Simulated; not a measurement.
# Ti2NS4, r2SCAN: a self-consistent calculation at fixed positions

Program: an electronic-structure code (development build), plane waves with its own PAW datasets. The cell is a known structure type with other elements put in, then strained and with its atoms displaced. It was generated, and needn't be a real material.

## Input

Lengths are in Å, energies in eV and positions fractional. Keys for the starting density, mixing and convergence are left out.

```yaml
crystal:
  lattice:
    - [-0.010816, 5.371205, -0.079656]
    - [5.398067, -0.010816, -0.098319]
    - [2.785531, 2.754654, -5.007937]
  atoms:
    - { symbol: Ti, position: [0.498009, 0.492543, 0.997779] }
    - { symbol: "N", position: [0.014331, 0.008074, 0.979433] }
    - { symbol: Ti, position: [0.763481, 0.248358, 0.478455] }
    - { symbol: S, position: [0.402284, 0.443552, 0.715018] }
    - { symbol: S, position: [0.593476, 0.134129, 0.291184] }
    - { symbol: S, position: [0.885823, 0.856978, 0.725709] }
    - { symbol: S, position: [0.143396, 0.587946, 0.285934] }
kpoints:
  mp_grid: { grid: [4, 4, 4], shift: [0.5, 0.0, 0.0] }
magnetization:
  spin_polarized: false
scf:
  occupations: { method: fermi_dirac, width: 0.1195 }
  lower_state_search: "off"
hamiltonian:
  pseudopotentials: { kind: paw }
  xc: r2scan
basis:
  ecutwfc: 500
```

## Result

- Free energy: -9017.2713 eV per cell, -1288.1816 eV per atom (its zero depends on the PAW datasets)
- Energy extrapolated to zero smearing: -9017.1616 eV per cell
- Valence electrons: 53
- k-points at the start of the run: 32
- Spin: not polarised

Electrons near each atom are the smooth valence density's integral over a sphere (radii in Å: Ti 1.40, N 1.02, S 1.32). The spheres may overlap, only waves up to 11 Å⁻¹ are summed, and the values aren't ionic charges.

| Atom | Electrons |
|---|---|
| Ti 1 | 11.41 |
| N 2 | 4.20 |
| Ti 3 | 11.41 |
| S 4 | 5.34 |
| S 5 | 5.55 |
| S 6 | 5.39 |
| S 7 | 5.44 |

Long-wave Fourier components of the smooth valence density, as its integral over the cell times exp(-iG·r), in electrons:

| h k l | d, Å | Re | Im |
|---|---|---|---|
| 0 0 1 | 4.915 | 0.56 | -0.52 |
| 0 1 1 | 4.805 | -8.87 | 8.81 |
| 1 0 1 | 4.773 | -5.49 | -8.61 |
| 0 1 0 | 4.657 | -7.22 | -9.09 |
| 1 0 0 | 4.654 | -5.56 | 8.20 |
| 1 -1 0 | 3.815 | 4.04 | 0.99 |
| 1 1 1 | 3.797 | 4.25 | -0.16 |
| 1 1 2 | 3.076 | 16.4 | -7.94 |
| 1 -1 -1 | 3.021 | 17.8 | -12.7 |
| 1 -1 1 | 3.007 | 18.0 | 10.4 |
| 1 1 0 | 2.938 | 18.0 | 9.10 |
| 0 1 2 | 2.848 | -0.20 | -6.80 |
| 1 0 2 | 2.835 | -4.61 | 7.18 |
| 1 0 -1 | 2.760 | -4.35 | -7.47 |

This state isn't known to be the ground state.
